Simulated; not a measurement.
# Al3Y3Sn2Ni, r2SCAN0: a self-consistent calculation at fixed positions

Program: an electronic-structure code (development build), plane waves with its own PAW datasets. The cell is a known structure type with other elements put in, then strained and with its atoms displaced. It was generated, and needn't be a real material.

## Input

Lengths are in Å, energies in eV and positions fractional. Keys for the starting density, mixing and convergence are left out.

```yaml
crystal:
  lattice:
    - [3.497025, 6.052686, -0.004973]
    - [-3.495396, 6.051746, 0.001905]
    - [-0.004115, -0.001059, 4.182369]
  atoms:
    - { symbol: Al, position: [0.228605, 0.757928, 0.492268] }
    - { symbol: Al, position: [0.784909, 0.981832, 0.51009] }
    - { symbol: Al, position: [0.001538, 0.216441, 0.516323] }
    - { symbol: "Y", position: [0.598779, 0.391112, 0.990788] }
    - { symbol: "Y", position: [0.400947, 0.994972, 0.00459] }
    - { symbol: "Y", position: [0.000407, 0.591535, 0.022129] }
    - { symbol: Sn, position: [0.330468, 0.309644, 0.509766] }
    - { symbol: Sn, position: [0.666227, 0.679401, 0.487151] }
    - { symbol: Ni, position: [0.012574, 0.00881, 0.0055] }
kpoints:
  mp_grid: { grid: [2, 2, 3], shift: [0, 0, 0] }
magnetization:
  spin_polarized: false
scf:
  occupations: { method: methfessel_paxton, width: 0.2091 }
hamiltonian:
  pseudopotentials: { kind: paw }
  xc: r2scan0
basis:
  ecutwfc: 500
```

## Result

The hybrid ran on the mesh above. Its free energy and density were then corrected to a 3×3×4 mesh, by adding the change that an r2SCAN run showed between the two meshes.

- Free energy: -31123.6580 eV per cell, -3458.1842 eV per atom (its zero depends on the PAW datasets)
- Valence electrons: 88
- k-points at the start of the run: 8
- Spin: not polarised

Electrons near each atom are the smooth valence density's integral over a sphere (radii in Å: Al 1.40, Y 1.40, Sn 1.40, Ni 1.38). The spheres may overlap, only waves up to 11 Å⁻¹ are summed, and the values aren't ionic charges.

| Atom | Electrons |
|---|---|
| Al 1 | 2.14 |
| Al 2 | 2.19 |
| Al 3 | 2.23 |
| Y 4 | 8.91 |
| Y 5 | 9.04 |
| Y 6 | 8.95 |
| Sn 7 | 12.69 |
| Sn 8 | 12.67 |
| Ni 9 | 17.86 |

Long-wave Fourier components of the smooth valence density, as its integral over the cell times exp(-iG·r), in electrons:

| h k l | d, Å | Re | Im |
|---|---|---|---|
| 1 0 0 | 6.056 | 2.12 | -1.55 |
| 0 1 0 | 6.054 | 4.35 | -1.47 |
| 1 1 0 | 6.052 | -0.79 | -2.68 |
| 0 0 1 | 4.182 | 12.5 | -1.38 |
| 1 -1 0 | 3.496 | 24.1 | -12.0 |
| 2 1 0 | 3.495 | 23.7 | 9.02 |
| 1 2 0 | 3.494 | 24.8 | -13.7 |
| 1 0 -1 | 3.445 | 17.9 | 0.23 |
| 0 1 1 | 3.443 | 19.2 | -1.10 |
| 1 1 -1 | 3.442 | 21.3 | -2.36 |
| 1 1 1 | 3.440 | 19.8 | -0.87 |
| 0 1 -1 | 3.439 | 15.2 | -0.98 |
| 1 0 1 | 3.438 | 19.3 | -2.37 |
| 2 0 0 | 3.028 | 13.3 | -2.26 |

This state isn't known to be the ground state.
